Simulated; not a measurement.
# F6KTl2Mo, a composed functional: a self-consistent calculation at fixed positions

Program: an electronic-structure code (development build), plane waves with its own PAW datasets. The cell is disordered. It was generated, and needn't be a real material.

## Input

Lengths are in Å, energies in eV and positions fractional. Keys for the starting density, mixing and convergence are left out.

```yaml
crystal:
  lattice:
    - [4.357431, -0.287151, 0.424564]
    - [0.465212, 5.999586, 1.856211]
    - [-0.250564, 0.306356, 6.98699]
  atoms:
    - { symbol: F, position: [0.754387, 0.099016, 0.453006] }
    - { symbol: F, position: [0.914314, 0.709529, 0.928578] }
    - { symbol: F, position: [0.513869, 0.211145, 0.024944] }
    - { symbol: F, position: [0.155829, 0.364808, 0.960234] }
    - { symbol: F, position: [0.769591, 0.441919, 0.877635] }
    - { symbol: F, position: [0.922103, 0.39808, 0.178669] }
    - { symbol: K, position: [0.355657, 0.721789, 0.603193] }
    - { symbol: Tl, position: [0.022059, 0.173957, 0.723186] }
    - { symbol: Tl, position: [0.418346, 0.588901, 0.125179] }
    - { symbol: Mo, position: [0.894645, 0.913786, 0.187306] }
kpoints:
  mp_grid: { grid: [4, 3, 3], shift: [0.0, 0.0, 0.5] }
magnetization:
  spin_polarized: false
scf:
  occupations: { method: fermi_dirac, width: 0.019 }
  lower_state_search: "off"
hamiltonian:
  pseudopotentials: { kind: paw }
  xc: { exchange: r2scan, correlation: pbe }
total_charge: -1
basis:
  ecutwfc: 500
```

## Result

- Free energy: -34262.3813 eV per cell, -3426.2381 eV per atom (its zero depends on the PAW datasets)
- Energy extrapolated to zero smearing: -34262.3810 eV per cell
- Valence electrons: 92
- k-points at the start of the run: 19
- Spin: not polarised

Electrons near each atom are the smooth valence density's integral over a sphere (radii in Å: F 0.96, K 1.40, Tl 1.40, Mo 1.40). The spheres may overlap, only waves up to 11 Å⁻¹ are summed, and the values aren't ionic charges.

| Atom | Electrons |
|---|---|
| F 1 | 6.69 |
| F 2 | 6.71 |
| F 3 | 6.66 |
| F 4 | 6.72 |
| F 5 | 6.74 |
| F 6 | 6.73 |
| K 7 | 7.85 |
| Tl 8 | 11.21 |
| Tl 9 | 11.15 |
| Mo 10 | 12.12 |

Long-wave Fourier components of the smooth valence density, as its integral over the cell times exp(-iG·r), in electrons:

| h k l | d, Å | Re | Im |
|---|---|---|---|
| 0 0 1 | 6.590 | 25.0 | -3.31 |
| 0 1 0 | 5.936 | -5.97 | -5.78 |
| 0 1 1 | 5.389 | -9.72 | -4.86 |
| 1 0 0 | 4.379 | 14.5 | 9.52 |
| 0 1 -1 | 3.824 | -23.1 | -1.02 |
| 1 0 1 | 3.730 | 10.3 | 5.55 |
| 1 0 -1 | 3.570 | -2.48 | -2.71 |
| 1 1 0 | 3.561 | 10.4 | 1.95 |
| 1 1 1 | 3.500 | 4.29 | 1.78 |
| 1 -1 0 | 3.488 | 2.67 | 13.8 |
| 0 1 2 | 3.399 | 2.79 | -2.97 |
| 1 -1 -1 | 3.305 | 4.54 | -9.80 |
| 0 0 2 | 3.295 | 3.72 | -11.1 |
| 0 2 1 | 3.122 | 9.29 | -2.15 |

This state isn't known to be the ground state.
